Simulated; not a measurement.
# AsSi2F3, r2SCAN0: a self-consistent calculation at fixed positions

Program: an electronic-structure code (development build), plane waves with its own PAW datasets. The cell is a crystal's, with a point defect. It was generated, and needn't be a real material.

## Input

Lengths are in Å, energies in eV and positions fractional. Keys for the starting density, mixing and convergence are left out.

```yaml
crystal:
  lattice:
    - [2.623047, 4.482557, 0.010628]
    - [-2.687534, 4.519789, 0.021557]
    - [-0.00661, 0.01124, 3.03692]
  atoms:
    - { symbol: As, position: [0.988248, 0.012553, 0.974538] }
    - { symbol: Si, position: [0.339255, 0.340672, 0.980581] }
    - { symbol: Si, position: [0.652316, 0.661024, 0.002787] }
    - { symbol: F, position: [0.481164, 0.508021, 0.474534] }
    - { symbol: F, position: [0.461721, 0.009936, 0.500941] }
    - { symbol: F, position: [0.994328, 0.516492, 0.472205] }
kpoints:
  mp_grid: { grid: [2, 2, 4], shift: [0, 0, 0] }
magnetization:
  spin_polarized: false
scf:
  occupations: { method: methfessel_paxton, width: 0.1725 }
hamiltonian:
  pseudopotentials: { kind: paw }
  xc: r2scan0
total_charge: -1
basis:
  ecutwfc: 500
```

## Result

The hybrid ran on the mesh above. Its free energy and density were then corrected to a 4×4×6 mesh, by adding the change that an r2SCAN run showed between the two meshes.

- Free energy: -8553.0273 eV per cell, -1425.5045 eV per atom (its zero depends on the PAW datasets)
- Valence electrons: 45
- k-points at the start of the run: 12
- Spin: not polarised

Electrons near each atom are the smooth valence density's integral over a sphere (radii in Å: As 1.40, Si 1.40, F 0.96). The spheres may overlap, only waves up to 11 Å⁻¹ are summed, and the values aren't ionic charges.

| Atom | Electrons |
|---|---|
| As 1 | 14.06 |
| Si 2 | 3.37 |
| Si 3 | 3.29 |
| F 4 | 6.88 |
| F 5 | 6.83 |
| F 6 | 6.83 |

Long-wave Fourier components of the smooth valence density, as its integral over the cell times exp(-iG·r), in electrons:

| h k l | d, Å | Re | Im |
|---|---|---|---|
| 0 1 0 | 4.602 | 3.95 | -0.41 |
| 1 0 0 | 4.546 | 4.07 | -1.14 |
| 1 1 0 | 4.501 | 4.51 | -0.34 |
| 0 0 1 | 3.037 | -3.95 | 0.00 |
| 1 -1 0 | 2.655 | 5.28 | 0.09 |
| 1 2 0 | 2.628 | 5.07 | -2.26 |
| 2 1 0 | 2.597 | 4.60 | 1.92 |
| 0 1 1 | 2.543 | 13.2 | 1.87 |
| 0 1 -1 | 2.526 | 12.6 | -4.15 |
| 1 1 1 | 2.526 | 13.3 | 1.59 |
| 1 0 1 | 2.525 | 12.7 | 3.47 |
| 1 0 -1 | 2.525 | 13.0 | 0.96 |
| 1 1 -1 | 2.509 | 13.0 | -1.26 |
| 0 2 0 | 2.301 | 21.3 | -3.20 |

This state isn't known to be the ground state.
